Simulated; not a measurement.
# Au2Sr2Sb2, r2SCAN: a self-consistent calculation at fixed positions

Program: an electronic-structure code (development build), plane waves with its own PAW datasets. The cell matches entry 1510286 of the Crystallography Open Database, at 1.004 times its volume per atom.

## Input

Lengths are in Å, energies in eV and positions fractional. Keys for the starting density, mixing and convergence are left out.

```yaml
crystal:
  lattice:
    - [2.339139, 4.051506, 0.0]
    - [-2.339139, 4.051506, 0.0]
    - [0.0, 0.0, 8.707684]
  atoms:
    - { symbol: Au, position: [0.0, 0.0, 0.0] }
    - { symbol: Au, position: [0.0, 0.0, 0.5] }
    - { symbol: Sr, position: [0.3333, 0.3334, 0.25] }
    - { symbol: Sr, position: [0.6666, 0.6667, 0.75] }
    - { symbol: Sb, position: [0.3333, 0.3334, 0.75] }
    - { symbol: Sb, position: [0.6666, 0.6667, 0.25] }
kpoints:
  mp_grid: { grid: [5, 5, 2], shift: [0.0, 0.0, 0.0] }
magnetization:
  spin_polarized: false
scf:
  occupations: { method: cold, width: 0.0144 }
  lower_state_search: "off"
hamiltonian:
  pseudopotentials: { kind: paw }
  xc: r2scan
basis:
  ecutwfc: 500
```

## Result

- Free energy: -46433.3943 eV per cell, -7738.8991 eV per atom (its zero depends on the PAW datasets)
- Energy extrapolated to zero smearing: -46433.3944 eV per cell
- Valence electrons: 88
- k-points at the start of the run: 18
- Spin: not polarised

Electrons near each atom are the smooth valence density's integral over a sphere (radii in Å: Au 1.40, Sr 1.40, Sb 1.40). The spheres may overlap, only waves up to 11 Å⁻¹ are summed, and the values aren't ionic charges.

| Atom | Electrons |
|---|---|
| Au 1 | 17.69 |
| Au 2 | 17.69 |
| Sr 3 | 8.33 |
| Sr 4 | 8.33 |
| Sb 5 | 13.31 |
| Sb 6 | 13.31 |

Long-wave Fourier components of the smooth valence density, as its integral over the cell times exp(-iG·r), in electrons:

| h k l | d, Å | Re | Im |
|---|---|---|---|
| 0 0 2 | 4.354 | -6.18 | 0.00 |
| 0 1 0 | 4.051 | 11.8 | 0.01 |
| 1 0 0 | 4.051 | 11.8 | -0.01 |
| 1 1 0 | 4.051 | 11.9 | 0.00 |
| 0 1 1 | 3.673 | 8.09 | 0.00 |
| 0 1 -1 | 3.673 | -8.09 | 0.00 |
| 1 0 1 | 3.673 | 8.09 | 0.00 |
| 1 0 -1 | 3.673 | -8.09 | 0.00 |
| 1 1 1 | 3.673 | -8.09 | 0.00 |
| 1 1 -1 | 3.673 | 8.09 | 0.00 |
| 0 1 2 | 2.966 | 36.6 | 0.00 |
| 0 1 -2 | 2.966 | 36.6 | 0.00 |
| 1 0 2 | 2.966 | 36.6 | 0.00 |
| 1 0 -2 | 2.966 | 36.6 | 0.00 |

This state isn't known to be the ground state.
